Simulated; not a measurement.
# Li4Pt2In2Sr2H2I2, r2SCAN: a self-consistent calculation at fixed positions

Program: an electronic-structure code (development build), plane waves with its own PAW datasets. The cell is a stack of two films. It was generated, and needn't be a real material.

## Input

Lengths are in Å, energies in eV and positions fractional. Keys for the starting density, mixing and convergence are left out.

```yaml
crystal:
  lattice:
    - [5.497691, 0.032873, -0.023139]
    - [0.027227, 4.51497, -0.0246]
    - [-0.053336, -0.068462, 12.543851]
  atoms:
    - { symbol: Li, position: [0.422629, 0.168774, 0.107097] }
    - { symbol: Li, position: [0.920597, 0.679648, 0.315689] }
    - { symbol: Li, position: [0.696538, 0.693551, 0.098724] }
    - { symbol: Li, position: [0.17749, 0.162283, 0.319465] }
    - { symbol: Pt, position: [0.912528, 0.169473, 0.116654] }
    - { symbol: Pt, position: [0.441511, 0.65682, 0.322793] }
    - { symbol: In, position: [0.184771, 0.662083, 0.110911] }
    - { symbol: In, position: [0.659093, 0.172706, 0.318194] }
    - { symbol: Sr, position: [0.366447, 0.969179, 0.791275] }
    - { symbol: Sr, position: [0.862075, 0.474466, 0.627637] }
    - { symbol: H, position: [0.869226, 0.976341, 0.714633] }
    - { symbol: H, position: [0.373802, 0.468207, 0.713496] }
    - { symbol: I, position: [0.384497, 0.983311, 0.558592] }
    - { symbol: I, position: [0.883774, 0.465334, 0.86523] }
kpoints:
  mp_grid: { grid: [4, 4, 2], shift: [0.5, 0.5, 0.0] }
magnetization:
  spin_polarized: false
scf:
  occupations: { method: fermi_dirac }
hamiltonian:
  pseudopotentials: { kind: paw }
  xc: r2scan
basis:
  ecutwfc: 500
```

## Result

- Free energy: -59323.1844 eV per cell, -4237.3703 eV per atom (its zero depends on the PAW datasets)
- Energy extrapolated to zero smearing: -59323.1408 eV per cell
- Valence electrons: 130
- k-points at the start of the run: 16
- Spin: not polarised

Electrons near each atom are the smooth valence density's integral over a sphere (radii in Å: Li 1.40, Pt 1.40, In 1.40, Sr 1.40, H 0.66, I 1.40). The spheres may overlap, only waves up to 11 Å⁻¹ are summed, and the values aren't ionic charges.

| Atom | Electrons |
|---|---|
| Li 1 | 2.80 |
| Li 2 | 2.78 |
| Li 3 | 2.87 |
| Li 4 | 2.79 |
| Pt 5 | 17.00 |
| Pt 6 | 17.06 |
| In 7 | 11.56 |
| In 8 | 11.68 |
| Sr 9 | 8.00 |
| Sr 10 | 7.98 |
| H 11 | 0.64 |
| H 12 | 0.64 |
| I 13 | 15.17 |
| I 14 | 15.16 |

Long-wave Fourier components of the smooth valence density, as its integral over the cell times exp(-iG·r), in electrons:

| h k l | d, Å | Re | Im |
|---|---|---|---|
| 0 0 1 | 12.543 | 2.89 | -19.5 |
| 0 0 2 | 6.271 | -15.4 | -7.05 |
| 1 0 0 | 5.497 | -2.75 | 2.08 |
| 1 0 -1 | 5.051 | 30.4 | 0.16 |
| 1 0 1 | 5.019 | 29.4 | 16.4 |
| 0 1 0 | 4.514 | -0.84 | -1.94 |
| 0 1 -1 | 4.263 | -12.7 | -4.06 |
| 0 1 1 | 4.233 | -10.4 | -8.32 |
| 0 0 3 | 4.181 | -2.25 | -0.09 |
| 1 0 -2 | 4.151 | 14.8 | 9.53 |
| 1 0 2 | 4.117 | -3.18 | -20.4 |
| 0 1 -2 | 3.683 | 11.2 | 14.7 |
| 0 1 2 | 3.645 | 2.60 | -16.2 |
| 1 1 0 | 3.509 | 5.29 | -25.1 |

This state isn't known to be the ground state.
